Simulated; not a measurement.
# YbP2Ni2, r2SCAN: a self-consistent calculation at fixed positions

Program: an electronic-structure code (development build), plane waves with its own PAW datasets. The cell is strained, with displaced atoms. It was generated, and needn't be a real material.

## Input

Lengths are in Å, energies in eV and positions fractional. Keys for the starting density, mixing and convergence are left out.

```yaml
crystal:
  lattice:
    - [-0.000981, 3.933569, -0.019765]
    - [3.802914, -0.000981, -0.042412]
    - [1.952553, 1.990334, -4.738276]
  atoms:
    - { symbol: Yb, position: [0.989036, 0.988584, 0.004244] }
    - { symbol: P, position: [0.361415, 0.364196, 0.259286] }
    - { symbol: P, position: [0.637363, 0.624305, 0.731408] }
    - { symbol: Ni, position: [0.735695, 0.25042, 0.505656] }
    - { symbol: Ni, position: [0.256224, 0.746599, 0.51763] }
kpoints:
  mp_grid: { grid: [5, 5, 4], shift: [0.0, 0.5, 0.0] }
magnetization:
  spin_polarized: false
scf:
  occupations: { method: fermi_dirac }
  lower_state_search: "off"
hamiltonian:
  pseudopotentials: { kind: paw }
  xc: r2scan
basis:
  ecutwfc: 500
```

## Result

- Free energy: -27019.7823 eV per cell, -5403.9565 eV per atom (its zero depends on the PAW datasets)
- Energy extrapolated to zero smearing: -27019.7207 eV per cell
- Valence electrons: 70
- k-points at the start of the run: 51
- Spin: not polarised

Electrons near each atom are the smooth valence density's integral over a sphere (radii in Å: Yb 1.40, P 1.39, Ni 1.38). The spheres may overlap, only waves up to 11 Å⁻¹ are summed, and the values aren't ionic charges.

| Atom | Electrons |
|---|---|
| Yb 1 | 22.14 |
| P 2 | 4.96 |
| P 3 | 5.20 |
| Ni 4 | 18.35 |
| Ni 5 | 18.34 |

Long-wave Fourier components of the smooth valence density, as the integral over the cell of the density times exp(-iG·r), in electrons:

| h k l | d, Å | Re | Im |
|---|---|---|---|
| 0 0 1 | 4.706 | -12.3 | 1.78 |
| 1 0 1 | 3.642 | 17.7 | 0.52 |
| 1 0 0 | 3.616 | 13.0 | 1.19 |
| 0 1 1 | 3.553 | 14.0 | 0.66 |
| 0 1 0 | 3.499 | 14.2 | 1.16 |
| 1 -1 0 | 2.735 | -7.72 | -0.56 |
| 1 1 1 | 2.733 | -7.78 | 2.98 |
| 1 0 2 | 2.465 | 12.6 | 0.75 |
| 0 1 2 | 2.447 | 17.4 | 0.21 |
| 1 0 -1 | 2.441 | 16.5 | 1.38 |
| 0 1 -1 | 2.394 | 16.6 | 1.48 |
| 1 1 2 | 2.387 | 37.5 | -1.47 |
| 1 -1 -1 | 2.374 | 37.5 | 2.49 |
| 1 -1 1 | 2.355 | 37.4 | -1.76 |

This state isn't known to be the ground state. Spin polarisation was switched off, and a magnetic state may lie much lower.
